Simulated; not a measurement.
# La2SnLiO6, a composed functional: a self-consistent calculation at fixed positions

Program: an electronic-structure code (development build), plane waves with its own PAW datasets. The cell is a known structure type with other elements put in, then strained and with its atoms displaced. It was generated, and needn't be a real material.

## Input

Lengths are in Å, energies in eV and positions fractional. Keys for the starting density, mixing and convergence are left out.

```yaml
crystal:
  lattice:
    - [2.630149, 1.56533, 4.413844]
    - [-2.746111, 1.568446, 4.484664]
    - [-0.055282, -3.175513, 4.464202]
  atoms:
    - { symbol: La, position: [0.760964, 0.74295, 0.766374] }
    - { symbol: Sn, position: [0.488336, 0.515617, 0.497075] }
    - { symbol: Li, position: [0.998509, 0.012581, 0.981448] }
    - { symbol: O, position: [0.689862, 0.282935, 0.770285] }
    - { symbol: O, position: [0.788974, 0.702336, 0.249076] }
    - { symbol: O, position: [0.26559, 0.764907, 0.688598] }
    - { symbol: O, position: [0.185129, 0.334031, 0.745311] }
    - { symbol: O, position: [0.743335, 0.194024, 0.345605] }
    - { symbol: O, position: [0.301612, 0.737538, 0.197873] }
    - { symbol: La, position: [0.251132, 0.238495, 0.258317] }
kpoints:
  mp_grid: { grid: [4, 4, 4], shift: [0.0, 0.0, 0.5] }
magnetization:
  spin_polarized: false
scf:
  occupations: { method: fermi_dirac }
  lower_state_search: "off"
hamiltonian:
  pseudopotentials: { kind: paw }
  xc: { exchange: b88, correlation: lda }
basis:
  ecutwfc: 420
```

## Result

- Free energy: -22450.5834 eV per cell, -2245.0583 eV per atom (its zero depends on the PAW datasets)
- Energy extrapolated to zero smearing: -22450.4990 eV per cell
- Valence electrons: 75
- k-points at the start of the run: 32
- Spin: not polarised

Electrons near each atom are the smooth valence density's integral over a sphere (radii in Å: La 1.40, Sn 1.40, Li 1.40, O 0.95). The spheres may overlap, only waves up to 11 Å⁻¹ are summed, and the values aren't ionic charges.

| Atom | Electrons |
|---|---|
| La 1 | 8.33 |
| Sn 2 | 14.86 |
| Li 3 | 3.74 |
| O 4 | 5.86 |
| O 5 | 5.81 |
| O 6 | 5.97 |
| O 7 | 5.87 |
| O 8 | 5.82 |
| O 9 | 5.82 |
| La 10 | 8.19 |

Long-wave Fourier components of the smooth valence density, as its integral over the cell times exp(-iG·r), in electrons:

| h k l | d, Å | Re | Im |
|---|---|---|---|
| 0 0 1 | 4.478 | -10.6 | 0.89 |
| 1 1 1 | 4.453 | -11.8 | 0.23 |
| 0 1 0 | 4.443 | -11.4 | 1.81 |
| 1 0 0 | 4.377 | -8.60 | -0.50 |
| 0 1 1 | 3.877 | 9.49 | -1.25 |
| 1 1 0 | 3.855 | 10.0 | 0.33 |
| 1 0 1 | 3.797 | 9.31 | 0.86 |
| 1 2 1 | 2.744 | 8.57 | -0.92 |
| 1 1 2 | 2.739 | 9.89 | -1.13 |
| 0 1 -1 | 2.727 | 6.07 | 3.64 |
| 1 0 -1 | 2.724 | 7.83 | -1.13 |
| 1 -1 0 | 2.688 | 6.07 | 2.65 |
| 2 1 1 | 2.685 | 7.92 | -1.59 |
| 1 2 2 | 2.346 | -1.42 | 1.33 |

This state isn't known to be the ground state.
